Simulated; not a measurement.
# Ni2Cs2F6, r2SCAN: a self-consistent calculation at fixed positions

Program: an electronic-structure code (development build), plane waves with its own PAW datasets. The cell is disordered. It was generated, and needn't be a real material.

## Input

Lengths are in Å, energies in eV and positions fractional. Keys for the starting density, mixing and convergence are left out.

```yaml
crystal:
  lattice:
    - [4.551237, -0.44396, 0.673168]
    - [0.656865, 6.170912, 0.365899]
    - [0.153111, 1.18684, 6.98039]
  atoms:
    - { symbol: Ni, position: [0.73801, 0.602828, 0.171378] }
    - { symbol: Ni, position: [0.235698, 0.437049, 0.223258] }
    - { symbol: Cs, position: [0.109646, 0.061732, 0.976873] }
    - { symbol: Cs, position: [0.6924, 0.121716, 0.497865] }
    - { symbol: F, position: [0.269423, 0.870191, 0.363083] }
    - { symbol: F, position: [0.380906, 0.499213, 0.89851] }
    - { symbol: F, position: [0.691817, 0.664135, 0.461366] }
    - { symbol: F, position: [0.756669, 0.664844, 0.709139] }
    - { symbol: F, position: [0.741608, 0.45015, 0.927066] }
    - { symbol: F, position: [0.631009, 0.809504, 0.88569] }
kpoints:
  mp_grid: { grid: [4, 3, 3], shift: [0.0, 0.0, 0.0] }
magnetization:
  spin_polarized: false
scf:
  occupations: { method: fermi_dirac }
  lower_state_search: "off"
hamiltonian:
  pseudopotentials: { kind: paw }
  xc: r2scan
basis:
  ecutwfc: 500
```

## Result

- Free energy: -27908.8235 eV per cell, -2790.8824 eV per atom (its zero depends on the PAW datasets)
- Energy extrapolated to zero smearing: -27908.6279 eV per cell
- Valence electrons: 96
- k-points at the start of the run: 19
- Spin: not polarised

Electrons near each atom are the smooth valence density's integral over a sphere (radii in Å: Ni 1.38, Cs 1.40, F 0.96). The spheres may overlap, only waves up to 11 Å⁻¹ are summed, and the values aren't ionic charges.

| Atom | Electrons |
|---|---|
| Ni 1 | 17.11 |
| Ni 2 | 17.00 |
| Cs 3 | 6.70 |
| Cs 4 | 6.68 |
| F 5 | 6.63 |
| F 6 | 6.60 |
| F 7 | 6.58 |
| F 8 | 6.53 |
| F 9 | 6.63 |
| F 10 | 6.64 |

Long-wave Fourier components of the smooth valence density, as the integral over the cell of the density times exp(-iG·r), in electrons:

| h k l | d, Å | Re | Im |
|---|---|---|---|
| 0 0 1 | 6.821 | 14.5 | -19.4 |
| 0 1 0 | 6.054 | -30.3 | 17.1 |
| 0 1 1 | 5.143 | -16.0 | 13.8 |
| 1 0 0 | 4.570 | -9.55 | 13.9 |
| 0 1 -1 | 4.091 | -13.8 | -17.0 |
| 1 0 1 | 4.088 | -12.9 | -4.42 |
| 1 -1 0 | 3.678 | 25.3 | -0.66 |
| 1 1 0 | 3.618 | -15.0 | -14.8 |
| 1 1 1 | 3.595 | 0.62 | 0.79 |
| 1 0 -1 | 3.560 | 12.9 | 4.29 |
| 0 0 2 | 3.411 | -8.86 | 6.14 |
| 0 1 2 | 3.309 | 16.9 | 7.10 |
| 1 -1 -1 | 3.262 | 11.0 | 2.59 |
| 1 -1 1 | 3.213 | 12.4 | -0.74 |

This state isn't known to be the ground state. Spin polarisation was switched off, and a magnetic state may lie much lower.
